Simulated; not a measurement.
# Ag6Te4Rb2, a composed functional: a self-consistent calculation at fixed positions

Program: an electronic-structure code (development build), plane waves with its own PAW datasets. The cell is strained, with displaced atoms. It was generated, and needn't be a real material.

## Input

Lengths are in Å, energies in eV and positions fractional. Keys for the starting density, mixing and convergence are left out.

```yaml
crystal:
  lattice:
    - [-0.036505, 4.700403, -0.022701]
    - [8.956219, -2.419567, -0.119215]
    - [3.779907, 0.013107, -8.616101]
  atoms:
    - { symbol: Ag, position: [0.660434, 0.392903, 0.524741] }
    - { symbol: Ag, position: [0.305435, 0.642661, 0.45251] }
    - { symbol: Te, position: [0.510515, 0.043352, 0.771096] }
    - { symbol: Te, position: [0.469068, 0.928028, 0.232417] }
    - { symbol: Te, position: [0.191816, 0.387658, 0.316565] }
    - { symbol: Te, position: [0.805386, 0.594964, 0.695983] }
    - { symbol: Ag, position: [0.069011, 0.15361, 0.620672] }
    - { symbol: Ag, position: [0.917958, 0.914484, 0.401763] }
    - { symbol: Rb, position: [0.179498, 0.30335, 0.945049] }
    - { symbol: Rb, position: [0.867766, 0.716434, 0.055637] }
    - { symbol: Ag, position: [0.606096, 0.211608, 0.356705] }
    - { symbol: Ag, position: [0.457467, 0.828289, 0.618805] }
kpoints:
  mp_grid: { grid: [4, 3, 2], shift: [0.0, 0.0, 0.5] }
magnetization:
  spin_polarized: false
scf:
  occupations: { method: gaussian, width: 0.2031 }
  lower_state_search: "off"
hamiltonian:
  pseudopotentials: { kind: paw }
  xc: { exchange: r2scan, correlation: pbesol }
basis:
  ecutwfc: 500
```

## Result

- Free energy: -80266.4154 eV per cell, -6688.8679 eV per atom (its zero depends on the PAW datasets)
- Energy extrapolated to zero smearing: -80266.4154 eV per cell
- Valence electrons: 196
- k-points at the start of the run: 12
- Spin: not polarised

Electrons near each atom are the smooth valence density's integral over a sphere (radii in Å: Ag 1.40, Te 1.40, Rb 1.40). The spheres may overlap, only waves up to 11 Å⁻¹ are summed, and the values aren't ionic charges.

| Atom | Electrons |
|---|---|
| Ag 1 | 18.02 |
| Ag 2 | 18.09 |
| Te 3 | 14.18 |
| Te 4 | 14.22 |
| Te 5 | 14.20 |
| Te 6 | 14.14 |
| Ag 7 | 18.10 |
| Ag 8 | 18.03 |
| Rb 9 | 7.46 |
| Rb 10 | 7.46 |
| Ag 11 | 18.02 |
| Ag 12 | 18.02 |

Long-wave Fourier components of the smooth valence density, as its integral over the cell times exp(-iG·r), in electrons:

| h k l | d, Å | Re | Im |
|---|---|---|---|
| 0 0 1 | 8.560 | -79.4 | -2.01 |
| 0 1 0 | 8.132 | 13.0 | -2.82 |
| 0 1 1 | 7.705 | -0.41 | 2.53 |
| 0 1 -1 | 4.957 | 7.42 | 0.53 |
| 0 1 2 | 4.670 | -7.52 | 3.32 |
| 1 -1 0 | 4.537 | -13.0 | 6.74 |
| 1 0 0 | 4.493 | -22.5 | 2.74 |
| 0 2 1 | 4.459 | 35.5 | -1.67 |
| 0 0 2 | 4.280 | -1.26 | 4.58 |
| 1 0 1 | 4.199 | 2.38 | -2.94 |
| 1 -1 -1 | 4.197 | -5.54 | -10.2 |
| 0 2 0 | 4.066 | -5.73 | 9.71 |
| 0 2 2 | 3.853 | -32.6 | 10.9 |
| 1 -1 1 | 3.844 | 12.7 | -2.45 |

This state isn't known to be the ground state.
